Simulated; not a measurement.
# Se6Ga6, r2SCAN: a self-consistent calculation at fixed positions

Program: an electronic-structure code (development build), plane waves with its own PAW datasets. The cell is a slab in vacuum. It was generated, and needn't be a real material.

## Input

Lengths are in Å, energies in eV and positions fractional. Keys for the starting density, mixing and convergence are left out.

```yaml
crystal:
  lattice:
    - [10.068421, 0.0, 0.0]
    - [-2.023273, 9.700231, 0.0]
    - [0.0, 0.0, 10.736674]
  atoms:
    - { symbol: Se, position: [0.826801, 0.152069, 0.119557] }
    - { symbol: Se, position: [0.939283, 0.787597, 0.175368] }
    - { symbol: Se, position: [0.206469, 0.524209, 0.122948] }
    - { symbol: Se, position: [0.570919, 0.420609, 0.151978] }
    - { symbol: Ga, position: [0.458509, 0.184956, 0.075152] }
    - { symbol: Ga, position: [0.317244, 0.76183, 0.216771] }
    - { symbol: Ga, position: [0.803423, 0.405647, 0.092843] }
    - { symbol: Ga, position: [0.974173, 0.549567, 0.213847] }
    - { symbol: Se, position: [0.207386, 0.159118, 0.150004] }
    - { symbol: Se, position: [0.558286, 0.796111, 0.157284] }
    - { symbol: Ga, position: [0.578353, 0.050214, 0.180324] }
    - { symbol: Ga, position: [0.177454, 0.896726, 0.114491] }
kpoints:
  mp_grid: { grid: [2, 2, 1], shift: [0.0, 0.5, 0.0] }
magnetization:
  spin_polarized: false
scf:
  occupations: { method: cold, width: 0.2482 }
  lower_state_search: "off"
hamiltonian:
  pseudopotentials: { kind: paw }
  xc: r2scan
basis:
  ecutwfc: 500
```

## Result

- Free energy: -55609.0233 eV per cell, -4634.0853 eV per atom (its zero depends on the PAW datasets)
- Energy extrapolated to zero smearing: -55609.0738 eV per cell
- Valence electrons: 174
- k-points at the start of the run: 2
- Spin: not polarised

Electrons near each atom are the smooth valence density's integral over a sphere (radii in Å: Se 1.40, Ga 1.40). The spheres may overlap, only waves up to 11 Å⁻¹ are summed, and the values aren't ionic charges.

| Atom | Electrons |
|---|---|
| Se 1 | 14.86 |
| Se 2 | 14.91 |
| Se 3 | 14.86 |
| Se 4 | 14.92 |
| Ga 5 | 11.90 |
| Ga 6 | 11.86 |
| Ga 7 | 11.87 |
| Ga 8 | 11.86 |
| Se 9 | 14.81 |
| Se 10 | 14.89 |
| Ga 11 | 11.90 |
| Ga 12 | 11.84 |

Long-wave Fourier components of the smooth valence density, as its integral over the cell times exp(-iG·r), in electrons:

| h k l | d, Å | Re | Im |
|---|---|---|---|
| 0 0 1 | 10.737 | 97.7 | -130 |
| 1 0 0 | 9.856 | -4.73 | -4.14 |
| 0 1 0 | 9.700 | 1.87 | 0.63 |
| 1 -1 0 | 7.750 | -27.4 | -16.9 |
| 1 0 1 | 7.261 | -8.67 | 1.22 |
| 1 0 -1 | 7.261 | -0.87 | -2.73 |
| 0 1 1 | 7.198 | 12.3 | -13.6 |
| 0 1 -1 | 7.198 | -7.69 | -11.3 |
| 1 1 0 | 6.300 | 3.42 | 6.53 |
| 1 -1 1 | 6.284 | -22.0 | 8.83 |
| 1 -1 -1 | 6.284 | -2.55 | -32.5 |
| 1 1 1 | 5.434 | 10.6 | 3.47 |
| 1 1 -1 | 5.434 | 1.17 | 3.68 |
| 0 0 2 | 5.368 | -36.7 | -128 |

This state isn't known to be the ground state.
